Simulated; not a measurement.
# AlSrSi, a composed functional: a self-consistent calculation at fixed positions

Program: an electronic-structure code (development build), plane waves with its own PAW datasets. The cell is a known structure type with other elements put in, at an estimated volume. It was generated, and needn't be a real material.

## Input

Lengths are in Å, energies in eV and positions fractional. Keys for the starting density, mixing and convergence are left out.

```yaml
crystal:
  lattice:
    - [0.0, 3.350943, 3.350943]
    - [3.350943, 0.0, 3.350943]
    - [3.350943, 3.350943, 0.0]
  atoms:
    - { symbol: Al, position: [0.0, 0.0, 0.0] }
    - { symbol: Sr, position: [0.5, 0.5, 0.5] }
    - { symbol: Si, position: [0.25, 0.25, 0.25] }
kpoints:
  mp_grid: { grid: [5, 5, 5], shift: [0.0, 0.0, 0.0] }
magnetization:
  spin_polarized: false
scf:
  occupations: { method: cold, width: 0.011 }
  lower_state_search: "off"
hamiltonian:
  pseudopotentials: { kind: paw }
  xc: { exchange: { rpbe: 0.69, pbe: 0.31 }, correlation: lda }
basis:
  ecutwfc: 420
```

## Result

- Free energy: -4796.6590 eV per cell, -1598.8863 eV per atom (its zero depends on the PAW datasets)
- Energy extrapolated to zero smearing: -4796.6590 eV per cell
- Valence electrons: 17
- k-points at the start of the run: 10
- Spin: not polarised

Electrons near each atom are the smooth valence density's integral over a sphere (radii in Å: Al 1.40, Sr 1.40, Si 1.40). The spheres may overlap, only waves up to 11 Å⁻¹ are summed, and the values aren't ionic charges.

| Atom | Electrons |
|---|---|
| Al 1 | 1.88 |
| Sr 2 | 8.20 |
| Si 3 | 3.27 |

Long-wave Fourier components of the smooth valence density, as the integral over the cell of the density times exp(-iG·r), in electrons:

| h k l | d, Å | Re | Im |
|---|---|---|---|
| 0 0 1 | 3.869 | -4.88 | -1.95 |
| 0 1 0 | 3.869 | -4.88 | -1.95 |
| 1 0 0 | 3.869 | -4.88 | -1.95 |
| 1 1 1 | 3.869 | -4.88 | 1.95 |
| 0 1 1 | 3.351 | 4.50 | 0.00 |
| 1 0 1 | 3.351 | 4.50 | 0.00 |
| 1 1 0 | 3.351 | 4.50 | 0.00 |
| 0 1 -1 | 2.369 | 3.72 | 0.00 |
| 1 0 -1 | 2.369 | 3.72 | 0.00 |
| 1 1 2 | 2.369 | 3.72 | 0.00 |
| 1 -1 0 | 2.369 | 3.72 | 0.00 |
| 1 2 1 | 2.369 | 3.72 | 0.00 |
| 2 1 1 | 2.369 | 3.72 | 0.00 |
| 0 1 2 | 2.021 | -2.56 | -0.04 |

This state isn't known to be the ground state.
